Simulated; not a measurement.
# F6Cs2Cu, r2SCAN: a self-consistent calculation at fixed positions

Program: an electronic-structure code (development build), plane waves with its own PAW datasets. The cell is strained, with displaced atoms. It was generated, and needn't be a real material.

## Input

Lengths are in Å, energies in eV and positions fractional. Keys for the starting density, mixing and convergence are left out.

```yaml
crystal:
  lattice:
    - [-3.174262, 3.167334, 4.466701]
    - [3.15096, -3.15676, 4.44273]
    - [3.175811, 3.158309, -4.459218]
  atoms:
    - { symbol: F, position: [0.204995, 0.197087, 0.997938] }
    - { symbol: F, position: [0.80738, 0.801992, 0.004714] }
    - { symbol: F, position: [0.192847, 0.185816, 0.387356] }
    - { symbol: F, position: [0.199566, 0.802479, 0.002717] }
    - { symbol: F, position: [0.803296, 0.800237, 0.600066] }
    - { symbol: F, position: [0.806194, 0.195276, 0.997349] }
    - { symbol: Cs, position: [0.744204, 0.252498, 0.499449] }
    - { symbol: Cs, position: [0.251616, 0.750021, 0.501017] }
    - { symbol: Cu, position: [0.001626, 0.999288, 0.995902] }
kpoints:
  mp_grid: { grid: [4, 4, 4], shift: [0.5, 0.0, 0.5] }
magnetization:
  spin_polarized: false
scf:
  occupations: { method: fermi_dirac, width: 0.0292 }
  lower_state_search: "off"
hamiltonian:
  pseudopotentials: { kind: paw }
  xc: r2scan
basis:
  ecutwfc: 500
```

## Result

- Free energy: -22863.6286 eV per cell, -2540.4032 eV per atom (its zero depends on the PAW datasets)
- Energy extrapolated to zero smearing: -22863.6046 eV per cell
- Valence electrons: 79
- k-points at the start of the run: 32
- Spin: not polarised

Electrons near each atom are the smooth valence density's integral over a sphere (radii in Å: F 0.96, Cs 1.40, Cu 1.40). The spheres may overlap, only waves up to 11 Å⁻¹ are summed, and the values aren't ionic charges.

| Atom | Electrons |
|---|---|
| F 1 | 6.71 |
| F 2 | 6.71 |
| F 3 | 6.72 |
| F 4 | 6.71 |
| F 5 | 6.71 |
| F 6 | 6.72 |
| Cs 7 | 6.66 |
| Cs 8 | 6.65 |
| Cu 9 | 21.33 |

Long-wave Fourier components of the smooth valence density, as its integral over the cell times exp(-iG·r), in electrons:

| h k l | d, Å | Re | Im |
|---|---|---|---|
| 1 0 -1 | 5.171 | 29.4 | -0.92 |
| 1 0 0 | 5.164 | 29.3 | -0.36 |
| 0 1 -1 | 5.152 | 28.9 | -0.26 |
| 0 1 0 | 5.146 | 29.8 | 0.33 |
| 0 0 1 | 4.474 | 21.1 | -0.07 |
| 1 -1 0 | 4.472 | 21.1 | -1.14 |
| 1 1 -1 | 4.455 | 20.8 | -0.23 |
| 2 0 -1 | 3.165 | 14.5 | 0.29 |
| 1 -1 -1 | 3.163 | 14.9 | 0.03 |
| 1 -1 1 | 3.163 | 14.5 | -0.12 |
| 1 1 -2 | 3.160 | 13.9 | -0.50 |
| 1 1 0 | 3.154 | 14.8 | -0.33 |
| 0 2 -1 | 3.148 | 14.3 | -0.05 |
| 2 -1 -1 | 2.701 | 10.7 | -0.73 |

This state isn't known to be the ground state.
